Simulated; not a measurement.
# HSnGaCa, r2SCAN: a self-consistent calculation at fixed positions

Program: an electronic-structure code (development build), plane waves with its own PAW datasets. The cell matches entry 4124019 of the Crystallography Open Database, at 1.038 times its volume per atom.

## Input

Lengths are in Å, energies in eV and positions fractional. Keys for the starting density, mixing and convergence are left out.

```yaml
crystal:
  lattice:
    - [2.219821, 3.844838, 0.0]
    - [-2.219821, 3.844838, 0.0]
    - [0.0, 0.0, 5.029575]
  atoms:
    - { symbol: H, position: [0.6667, 0.6666, 0.964] }
    - { symbol: Sn, position: [0.3333, 0.3334, 0.4465] }
    - { symbol: Ga, position: [0.6667, 0.6666, 0.6164] }
    - { symbol: Ca, position: [0.0, 0.0, 0.0] }
kpoints:
  mp_grid: { grid: [5, 5, 4], shift: [0.0, 0.0, 0.0] }
magnetization:
  spin_polarized: false
scf:
  occupations: { method: fermi_dirac }
  lower_state_search: "off"
hamiltonian:
  pseudopotentials: { kind: paw }
  xc: r2scan
basis:
  ecutwfc: 500
```

## Result

- Free energy: -11668.2999 eV per cell, -2917.0750 eV per atom (its zero depends on the PAW datasets)
- Energy extrapolated to zero smearing: -11668.2977 eV per cell
- Valence electrons: 38
- k-points at the start of the run: 33
- Spin: not polarised

Electrons near each atom are the smooth valence density's integral over a sphere (radii in Å: H 0.66, Sn 1.40, Ga 1.40, Ca 1.40). The spheres may overlap, only waves up to 11 Å⁻¹ are summed, and the values aren't ionic charges.

| Atom | Electrons |
|---|---|
| H 1 | 0.65 |
| Sn 2 | 12.36 |
| Ga 3 | 12.13 |
| Ca 4 | 8.33 |

Long-wave Fourier components of the smooth valence density, as its integral over the cell times exp(-iG·r), in electrons:

| h k l | d, Å | Re | Im |
|---|---|---|---|
| 0 0 1 | 5.030 | -10.5 | 3.95 |
| 0 1 0 | 3.845 | -3.90 | 1.01 |
| 1 1 0 | 3.845 | -3.89 | -1.01 |
| 1 0 0 | 3.845 | -3.89 | 1.01 |
| 0 1 1 | 3.055 | 4.75 | -0.29 |
| 0 1 -1 | 3.055 | 20.4 | 3.20 |
| 1 1 1 | 3.055 | 20.4 | -3.20 |
| 1 1 -1 | 3.055 | 4.74 | 0.29 |
| 1 0 1 | 3.055 | 4.74 | -0.29 |
| 1 0 -1 | 3.055 | 20.4 | 3.20 |
| 0 0 2 | 2.515 | 11.6 | -3.65 |
| 1 2 0 | 2.220 | 18.0 | 0.00 |
| 1 -1 0 | 2.220 | 18.0 | 0.00 |
| 2 1 0 | 2.220 | 18.0 | 0.00 |

This state isn't known to be the ground state.
